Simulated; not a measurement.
# YSn2, r2SCAN with spin-orbit coupling: a self-consistent calculation at fixed positions

Program: an electronic-structure code (development build), plane waves with its own PAW datasets. The cell is a crystal's, with a point defect. It was generated, and needn't be a real material.

## Input

Lengths are in Å, energies in eV and positions fractional. Keys for the starting density, mixing and convergence are left out.

```yaml
crystal:
  lattice:
    - [4.767749, 0.139538, 0.032131]
    - [0.139538, 4.68318, 0.057118]
    - [0.032131, 0.057118, 4.717944]
  atoms:
    - { symbol: "Y", position: [0.014645, 0.984155, 0.997043] }
    - { symbol: Sn, position: [0.99204, 0.518029, 0.478329] }
    - { symbol: Sn, position: [0.495542, 0.496441, 0.00297] }
kpoints:
  mp_grid: { grid: [4, 4, 4], shift: [0.0, 0.0, 0.0] }
magnetization:
  noncollinear: true
  spin_orbit: true
scf:
  occupations: { method: fermi_dirac }
hamiltonian:
  pseudopotentials: { kind: paw_fr }
  xc: r2scan
basis:
  ecutwfc: 500
```

## Result

- Free energy: -15912.9610 eV per cell, -5304.3203 eV per atom (its zero depends on the PAW datasets)
- Energy extrapolated to zero smearing: -15912.9336 eV per cell
- Valence electrons: 39
- k-points at the start of the run: 36
- Spin: spinor wavefunctions, with every site's spin moment under 0.01 μB

Electrons near each atom are the smooth valence density's integral over a sphere (radii in Å: Y 1.40, Sn 1.40). The spheres may overlap, only waves up to 11 Å⁻¹ are summed, and the values aren't ionic charges.

| Atom | Electrons |
|---|---|
| Y 1 | 8.71 |
| Sn 2 | 12.19 |
| Sn 3 | 12.18 |

Long-wave Fourier components of the smooth valence density, as its integral over the cell times exp(-iG·r), in electrons:

| h k l | d, Å | Re | Im |
|---|---|---|---|
| 1 0 0 | 4.761 | 7.64 | -0.47 |
| 0 0 1 | 4.717 | 7.73 | -1.56 |
| 0 1 0 | 4.676 | -14.1 | 1.76 |
| 1 1 0 | 3.439 | 5.90 | 1.11 |
| 1 0 1 | 3.372 | -12.0 | -2.20 |
| 0 1 1 | 3.361 | 5.71 | 0.85 |
| 1 0 -1 | 3.330 | -12.0 | -0.28 |
| 0 1 -1 | 3.282 | 5.27 | -2.04 |
| 1 -1 0 | 3.242 | 5.47 | -2.43 |
| 1 1 1 | 2.814 | 20.1 | 0.92 |
| 1 1 -1 | 2.744 | 19.5 | -1.03 |
| 1 -1 -1 | 2.682 | 19.0 | -0.56 |
| 1 -1 1 | 2.662 | 18.5 | 1.28 |
| 2 0 0 | 2.381 | 16.8 | 0.30 |

This state isn't known to be the ground state.
